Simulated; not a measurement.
# CaTiO3, a composed functional: a self-consistent calculation at fixed positions

Program: an electronic-structure code (development build), plane waves with its own PAW datasets. The cell matches entry 1011211 of the Crystallography Open Database, at 0.978 times its volume per atom.

## Input

Lengths are in Å, energies in eV and positions fractional. Keys for the starting density, mixing and convergence are left out.

```yaml
crystal:
  lattice:
    - [3.766526, 0.0, 0.0]
    - [0.0, 3.766526, 0.0]
    - [0.0, 0.0, 3.766526]
  atoms:
    - { symbol: Ca, position: [0.0, 0.0, 0.0] }
    - { symbol: Ti, position: [0.5, 0.5, 0.5] }
    - { symbol: O, position: [0.5, 0.5, 0.0] }
    - { symbol: O, position: [0.0, 0.5, 0.5] }
    - { symbol: O, position: [0.5, 0.0, 0.5] }
kpoints:
  mp_grid: { grid: [3, 3, 3], shift: [0, 0, 0] }
magnetization:
  spin_polarized: false
scf:
  occupations: { method: fermi_dirac }
hamiltonian:
  pseudopotentials: { kind: paw }
  xc:
    exchange: hjs_pbesol
    correlation: pbesol
    exx: { coeff: 0.251, omega: 0.272 }
basis:
  ecutwfc: 420
```

## Result

The hybrid ran on the mesh above. Its free energy and density were then corrected to a 5×5×5 mesh, by adding the change that a PBEsol run showed between the two meshes.

- Free energy: -5978.6523 eV per cell, -1195.7305 eV per atom (its zero depends on the PAW datasets)
- Valence electrons: 40
- k-points at the start of the run: 4
- Spin: not polarised

Electrons near each atom are the smooth valence density's integral over a sphere (radii in Å: Ca 1.40, Ti 1.40, O 0.95). The spheres may overlap, only waves up to 11 Å⁻¹ are summed, and the values aren't ionic charges.

| Atom | Electrons |
|---|---|
| Ca 1 | 8.38 |
| Ti 2 | 12.77 |
| O 3 | 5.83 |
| O 4 | 5.83 |
| O 5 | 5.83 |

Long-wave Fourier components of the smooth valence density, as its integral over the cell times exp(-iG·r), in electrons:

| h k l | d, Å | Re | Im |
|---|---|---|---|
| 0 0 1 | 3.767 | -6.82 | 0.00 |
| 0 1 0 | 3.767 | -6.82 | 0.00 |
| 1 0 0 | 3.767 | -6.82 | 0.00 |
| 0 1 1 | 2.663 | 7.28 | 0.00 |
| 0 1 -1 | 2.663 | 7.28 | 0.00 |
| 1 0 1 | 2.663 | 7.28 | 0.00 |
| 1 0 -1 | 2.663 | 7.28 | 0.00 |
| 1 1 0 | 2.663 | 7.28 | 0.00 |
| 1 -1 0 | 2.663 | 7.28 | 0.00 |
| 1 1 1 | 2.175 | 9.00 | 0.00 |
| 1 1 -1 | 2.175 | 9.00 | 0.00 |
| 1 -1 1 | 2.175 | 9.00 | 0.00 |
| 1 -1 -1 | 2.175 | 9.00 | 0.00 |
| 0 0 2 | 1.883 | 16.0 | 0.00 |

This state isn't known to be the ground state.
